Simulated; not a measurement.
# LuNaSe2, PBE with spin-orbit coupling: a self-consistent calculation at fixed positions

Program: an electronic-structure code (development build), plane waves with its own PAW datasets. The cell is a known structure type with other elements put in, at an estimated volume. It was generated, and needn't be a real material.

## Input

Lengths are in Å, energies in eV and positions fractional. Keys for the starting density, mixing and convergence are left out.

```yaml
crystal:
  lattice:
    - [4.018144, 0.0, 0.0]
    - [-2.009072, 3.479816, 0.0]
    - [0.0, -2.319874, 6.833054]
  atoms:
    - { symbol: Lu, position: [0.5, 0.0, 0.5] }
    - { symbol: Na, position: [0.0, 0.0, 0.0] }
    - { symbol: Se, position: [0.24146, 0.48292, 0.72438] }
    - { symbol: Se, position: [0.75854, 0.51708, 0.27562] }
kpoints:
  mp_grid: { grid: [5, 6, 3], shift: [0.0, 0.5, 0.0] }
magnetization:
  noncollinear: true
  spin_orbit: true
scf:
  occupations: { method: gaussian, width: 0.2836 }
hamiltonian:
  pseudopotentials: { kind: paw_fr }
  xc: pbe
basis:
  ecutwfc: 420
```

## Result

- Free energy: -27181.0820 eV per cell, -6795.2705 eV per atom (its zero depends on the PAW datasets)
- Energy extrapolated to zero smearing: -27181.0820 eV per cell
- Valence electrons: 66
- k-points at the start of the run: 45
- Spin: spinor wavefunctions, with every site's spin moment under 0.01 μB

Electrons near each atom are the smooth valence density's integral over a sphere (radii in Å: Lu 1.40, Na 1.40, Se 1.40). The spheres may overlap, only waves up to 11 Å⁻¹ are summed, and the values aren't ionic charges.

| Atom | Electrons |
|---|---|
| Lu 1 | 22.84 |
| Na 2 | 8.24 |
| Se 3 | 15.17 |
| Se 4 | 15.17 |

Long-wave Fourier components of the smooth valence density, as its integral over the cell times exp(-iG·r), in electrons:

| h k l | d, Å | Re | Im |
|---|---|---|---|
| 0 0 1 | 6.833 | -19.2 | 0.00 |
| 0 1 -1 | 3.431 | -10.1 | 0.00 |
| 1 0 0 | 3.431 | -10.1 | 0.00 |
| 1 -1 0 | 3.431 | -10.1 | 0.00 |
| 0 0 2 | 3.417 | 2.89 | 0.00 |
| 0 1 0 | 3.295 | 1.84 | 0.00 |
| 1 0 -1 | 3.295 | 1.84 | 0.00 |
| 1 -1 1 | 3.295 | 1.84 | 0.00 |
| 1 0 1 | 2.879 | 44.1 | 0.00 |
| 1 -1 -1 | 2.879 | 44.1 | 0.00 |
| 0 1 -2 | 2.879 | 44.1 | 0.00 |
| 0 1 1 | 2.653 | -4.26 | 0.00 |
| 1 0 -2 | 2.653 | -4.25 | 0.00 |
| 1 -1 2 | 2.653 | -4.25 | 0.00 |

This state isn't known to be the ground state.
